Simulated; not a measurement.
# Mg8Te8, RPBE: a self-consistent calculation at fixed positions

Program: an electronic-structure code (development build), plane waves with its own PAW datasets. The cell is a slab in vacuum. It was generated, and needn't be a real material.

## Input

Lengths are in Å, energies in eV and positions fractional. Keys for the starting density, mixing and convergence are left out.

```yaml
crystal:
  lattice:
    - [4.61597, 0.0, 0.0]
    - [2.32356, -8.532928, 0.0]
    - [0.0, 0.0, 29.63665491]
  atoms:
    - { symbol: Mg, position: [0.602923, 0.165302, 0.35253514] }
    - { symbol: Mg, position: [0.054316, 0.395361, 0.46989206] }
    - { symbol: Mg, position: [0.40378, 0.613456, 0.58577766] }
    - { symbol: Mg, position: [0.770082, 0.859061, 0.713193] }
    - { symbol: Mg, position: [0.869559, 0.639691, 0.33718611] }
    - { symbol: Mg, position: [0.298139, 0.855314, 0.45477139] }
    - { symbol: Mg, position: [0.720676, 0.098509, 0.57341395] }
    - { symbol: Mg, position: [0.068174, 0.299874, 0.69320162] }
    - { symbol: Te, position: [0.501131, 0.462334, 0.30955869] }
    - { symbol: Te, position: [0.860331, 0.68323, 0.42908456] }
    - { symbol: Te, position: [0.253556, 0.919191, 0.54698016] }
    - { symbol: Te, position: [0.649636, 0.156529, 0.66915425] }
    - { symbol: Te, position: [0.759456, 0.925699, 0.286807] }
    - { symbol: Te, position: [0.175863, 0.137433, 0.41027008] }
    - { symbol: Te, position: [0.578244, 0.375381, 0.52600678] }
    - { symbol: Te, position: [0.889954, 0.612102, 0.64483001] }
kpoints:
  mp_grid: { grid: [4, 2, 1], shift: [0.0, 0.5, 0.0] }
magnetization:
  spin_polarized: false
scf:
  occupations: { method: cold, width: 0.0771 }
  lower_state_search: "off"
hamiltonian:
  pseudopotentials: { kind: paw }
  xc: rpbe
efield:
  axis: 3
  dipole_correction: true
  amplitude: -0.189
basis:
  ecutwfc: 420
```

## Result

- Free energy: -71332.5259 eV per cell, -4458.2829 eV per atom (its zero depends on the PAW datasets)
- Energy extrapolated to zero smearing: -71332.5238 eV per cell
- Valence electrons: 208
- k-points at the start of the run: 4
- Spin: not polarised

Electrons near each atom are the smooth valence density's integral over a sphere (radii in Å: Mg 1.40, Te 1.40). The spheres may overlap, only waves up to 11 Å⁻¹ are summed, and the values aren't ionic charges.

| Atom | Electrons |
|---|---|
| Mg 1 | 8.85 |
| Mg 2 | 8.85 |
| Mg 3 | 8.84 |
| Mg 4 | 8.70 |
| Mg 5 | 8.85 |
| Mg 6 | 8.87 |
| Mg 7 | 8.85 |
| Mg 8 | 8.78 |
| Te 9 | 14.11 |
| Te 10 | 14.25 |
| Te 11 | 14.24 |
| Te 12 | 14.25 |
| Te 13 | 13.99 |
| Te 14 | 14.25 |
| Te 15 | 14.26 |
| Te 16 | 14.16 |

Long-wave Fourier components of the smooth valence density, as its integral over the cell times exp(-iG·r), in electrons:

| h k l | d, Å | Re | Im |
|---|---|---|---|
| 0 0 1 | 29.637 | -139 | -4.55 |
| 0 0 2 | 14.818 | 11.3 | 1.53 |
| 0 0 3 | 9.879 | 44.7 | 3.30 |
| 0 1 0 | 8.533 | 2.49 | -0.48 |
| 0 1 1 | 8.200 | 8.26 | 3.54 |
| 0 1 -1 | 8.200 | -5.45 | -1.03 |
| 0 0 4 | 7.409 | -7.99 | -0.73 |
| 0 1 2 | 7.395 | -7.52 | -0.65 |
| 0 1 -2 | 7.395 | -0.65 | 0.68 |
| 0 1 3 | 6.457 | -8.18 | -8.21 |
| 0 1 -3 | 6.457 | 2.95 | -0.36 |
| 0 0 5 | 5.927 | -32.3 | -4.92 |
| 0 1 4 | 5.595 | 11.3 | 6.42 |
| 0 1 -4 | 5.595 | 0.67 | -1.99 |

This state isn't known to be the ground state.
